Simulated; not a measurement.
# K2Se8Gd2, RPBE: a self-consistent calculation at fixed positions

Program: an electronic-structure code (development build), plane waves with its own PAW datasets. The cell is a known structure type with other elements put in, at an estimated volume. It was generated, and needn't be a real material.

## Input

Lengths are in Å, energies in eV and positions fractional. Keys for the starting density, mixing and convergence are left out.

```yaml
crystal:
  lattice:
    - [6.565351, 0.0, 0.0]
    - [0.0, 6.565351, 0.0]
    - [0.0, 0.0, 8.323595]
  atoms:
    - { symbol: K, position: [0.25, 0.25, 0.0] }
    - { symbol: K, position: [0.75, 0.75, 0.0] }
    - { symbol: Se, position: [0.6065, 0.1065, 0.28849] }
    - { symbol: Se, position: [0.3935, 0.6065, 0.28849] }
    - { symbol: Se, position: [0.8935, 0.3935, 0.28849] }
    - { symbol: Se, position: [0.1065, 0.8935, 0.28849] }
    - { symbol: Se, position: [0.6065, 0.3935, 0.71151] }
    - { symbol: Se, position: [0.3935, 0.8935, 0.71151] }
    - { symbol: Se, position: [0.8935, 0.1065, 0.71151] }
    - { symbol: Se, position: [0.1065, 0.6065, 0.71151] }
    - { symbol: Gd, position: [0.25, 0.25, 0.5] }
    - { symbol: Gd, position: [0.75, 0.75, 0.5] }
kpoints:
  mp_grid: { grid: [3, 3, 2], shift: [0.0, 0.0, 0.5] }
magnetization:
  spin_polarized: false
scf:
  occupations: { method: fermi_dirac, width: 0.1344 }
  lower_state_search: "off"
hamiltonian:
  pseudopotentials: { kind: paw }
  xc: rpbe
basis:
  ecutwfc: 420
```

## Result

- Free energy: -65570.3963 eV per cell, -5464.1997 eV per atom (its zero depends on the PAW datasets)
- Energy extrapolated to zero smearing: -65569.1493 eV per cell
- Valence electrons: 182
- k-points at the start of the run: 3
- Spin: not polarised

Electrons near each atom are the smooth valence density's integral over a sphere (radii in Å: K 1.40, Se 1.40, Gd 1.40). The spheres may overlap, only waves up to 11 Å⁻¹ are summed, and the values aren't ionic charges.

| Atom | Electrons |
|---|---|
| K 1 | 7.81 |
| K 2 | 7.81 |
| Se 3 | 14.85 |
| Se 4 | 14.85 |
| Se 5 | 14.85 |
| Se 6 | 14.85 |
| Se 7 | 14.85 |
| Se 8 | 14.85 |
| Se 9 | 14.85 |
| Se 10 | 14.85 |
| Gd 11 | 15.73 |
| Gd 12 | 15.73 |

Long-wave Fourier components of the smooth valence density, as its integral over the cell times exp(-iG·r), in electrons:

| h k l | d, Å | Re | Im |
|---|---|---|---|
| 0 0 1 | 8.324 | -45.6 | 0.00 |
| 1 1 0 | 4.642 | 0.18 | 0.00 |
| 1 -1 0 | 4.642 | -0.18 | 0.00 |
| 0 0 2 | 4.162 | -52.1 | 0.00 |
| 1 1 1 | 4.054 | 3.90 | 0.00 |
| 1 1 -1 | 4.054 | 3.90 | 0.00 |
| 1 -1 1 | 4.054 | -3.90 | 0.00 |
| 1 -1 -1 | 4.054 | -3.90 | 0.00 |
| 0 2 0 | 3.283 | -12.1 | 0.00 |
| 2 0 0 | 3.283 | -12.1 | 0.00 |
| 1 1 2 | 3.099 | -61.8 | 0.00 |
| 1 1 -2 | 3.099 | -61.8 | 0.00 |
| 1 -1 2 | 3.099 | 61.8 | 0.00 |
| 1 -1 -2 | 3.099 | 61.8 | 0.00 |

This state isn't known to be the ground state.
